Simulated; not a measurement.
# Ho4Ga2, PBE: a self-consistent calculation at fixed positions

Program: an electronic-structure code (development build), plane waves with its own PAW datasets. The cell is a known structure type with other elements put in, then strained and with its atoms displaced. It was generated, and needn't be a real material.

## Input

Lengths are in Å, energies in eV and positions fractional. Keys for the starting density, mixing and convergence are left out.

```yaml
crystal:
  lattice:
    - [5.246709, -0.087061, -0.051965]
    - [2.714404, -5.664134, -0.0872]
    - [0.04971, -0.055995, -5.27325]
  atoms:
    - { symbol: Ho, position: [0.473108, 0.164083, 0.738407] }
    - { symbol: Ho, position: [0.592582, 0.819032, 0.266879] }
    - { symbol: Ga, position: [0.085552, 0.872705, 0.747838] }
    - { symbol: Ga, position: [0.921289, 0.15685, 0.20108] }
    - { symbol: Ho, position: [0.750354, 0.475525, 0.736178] }
    - { symbol: Ho, position: [0.239363, 0.531984, 0.235935] }
kpoints:
  mp_grid: { grid: [4, 3, 4], shift: [0.0, 0.5, 0.5] }
magnetization:
  spin_polarized: false
scf:
  occupations: { method: fermi_dirac }
  lower_state_search: "off"
hamiltonian:
  pseudopotentials: { kind: paw }
  xc: pbe
basis:
  ecutwfc: 420
```

## Result

- Free energy: -52835.1932 eV per cell, -8805.8655 eV per atom (its zero depends on the PAW datasets)
- Energy extrapolated to zero smearing: -52833.9666 eV per cell
- Valence electrons: 110
- k-points at the start of the run: 24
- Spin: not polarised

Electrons near each atom are the smooth valence density's integral over a sphere (radii in Å: Ho 1.40, Ga 1.40). The spheres may overlap, only waves up to 11 Å⁻¹ are summed, and the values aren't ionic charges.

| Atom | Electrons |
|---|---|
| Ho 1 | 19.07 |
| Ho 2 | 19.07 |
| Ga 3 | 11.87 |
| Ga 4 | 11.85 |
| Ho 5 | 19.04 |
| Ho 6 | 19.01 |

Long-wave Fourier components of the smooth valence density, as its integral over the cell times exp(-iG·r), in electrons:

| h k l | d, Å | Re | Im |
|---|---|---|---|
| 0 1 0 | 5.617 | -4.27 | 0.40 |
| 0 0 1 | 5.272 | 0.14 | 0.61 |
| 1 1 0 | 4.812 | -0.38 | 1.69 |
| 1 0 0 | 4.694 | -10.8 | 6.20 |
| 0 1 1 | 3.885 | 17.9 | 0.35 |
| 0 1 -1 | 3.804 | -17.1 | -5.86 |
| 1 1 1 | 3.601 | 7.95 | 5.71 |
| 1 0 1 | 3.520 | -4.60 | -4.89 |
| 1 1 -1 | 3.508 | 1.25 | -3.31 |
| 1 0 -1 | 3.492 | 14.5 | 1.26 |
| 1 2 0 | 3.095 | 2.66 | -1.65 |
| 1 -1 0 | 3.002 | -5.74 | 0.66 |
| 0 2 0 | 2.809 | 6.14 | -2.02 |
| 1 2 1 | 2.703 | -64.0 | 1.90 |

This state isn't known to be the ground state.
